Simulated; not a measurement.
# Si4Zr2, a composed functional: a self-consistent calculation at fixed positions

Program: an electronic-structure code (development build), plane waves with its own PAW datasets. The cell is strained, with displaced atoms. It was generated, and needn't be a real material.

## Input

Lengths are in Å, energies in eV and positions fractional. Keys for the starting density, mixing and convergence are left out.

```yaml
crystal:
  lattice:
    - [3.707664, 0.001411, -0.01654]
    - [1.851033, -7.401253, -0.01138]
    - [0.016317, -0.001547, -3.691352]
  atoms:
    - { symbol: Si, position: [0.741346, 0.509293, 0.786731] }
    - { symbol: Si, position: [0.334649, 0.490097, 0.196917] }
    - { symbol: Zr, position: [0.164465, 0.776983, 0.753137] }
    - { symbol: Zr, position: [0.902318, 0.2298, 0.269891] }
    - { symbol: Si, position: [0.422993, 0.134493, 0.771057] }
    - { symbol: Si, position: [0.508281, 0.877276, 0.245906] }
kpoints:
  mp_grid: { grid: [5, 3, 5], shift: [0.5, 0.5, 0.0] }
magnetization:
  spin_polarized: false
scf:
  occupations: { method: fermi_dirac }
  lower_state_search: "off"
hamiltonian:
  pseudopotentials: { kind: paw }
  xc: { exchange: r2scan, correlation: pbe }
basis:
  ecutwfc: 500
```

## Result

- Free energy: -10947.5602 eV per cell, -1824.5934 eV per atom (its zero depends on the PAW datasets)
- Energy extrapolated to zero smearing: -10947.5431 eV per cell
- Valence electrons: 40
- k-points at the start of the run: 38
- Spin: not polarised

Electrons near each atom are the smooth valence density's integral over a sphere (radii in Å: Si 1.40, Zr 1.40). The spheres may overlap, only waves up to 11 Å⁻¹ are summed, and the values aren't ionic charges.

| Atom | Electrons |
|---|---|
| Si 1 | 3.74 |
| Si 2 | 3.74 |
| Zr 3 | 10.30 |
| Zr 4 | 10.26 |
| Si 5 | 3.48 |
| Si 6 | 3.56 |

Long-wave Fourier components of the smooth valence density, as its integral over the cell times exp(-iG·r), in electrons:

| h k l | d, Å | Re | Im |
|---|---|---|---|
| 0 1 0 | 7.402 | 1.06 | -0.24 |
| 0 2 0 | 3.701 | -10.9 | 0.63 |
| 0 0 1 | 3.691 | 0.52 | 0.09 |
| 1 0 0 | 3.597 | 5.41 | -2.52 |
| 1 1 0 | 3.596 | 9.58 | -3.50 |
| 0 1 1 | 3.304 | -11.9 | 0.99 |
| 0 1 -1 | 3.302 | 10.4 | 0.67 |
| 1 -1 0 | 2.965 | -7.47 | 0.92 |
| 1 2 0 | 2.963 | -5.78 | 1.29 |
| 0 2 1 | 2.615 | -0.35 | 0.11 |
| 0 2 -1 | 2.612 | 2.16 | 0.09 |
| 1 1 1 | 2.587 | -4.96 | 1.41 |
| 1 0 1 | 2.587 | 5.45 | -1.62 |
| 1 0 -1 | 2.565 | -6.72 | 0.61 |

This state isn't known to be the ground state.
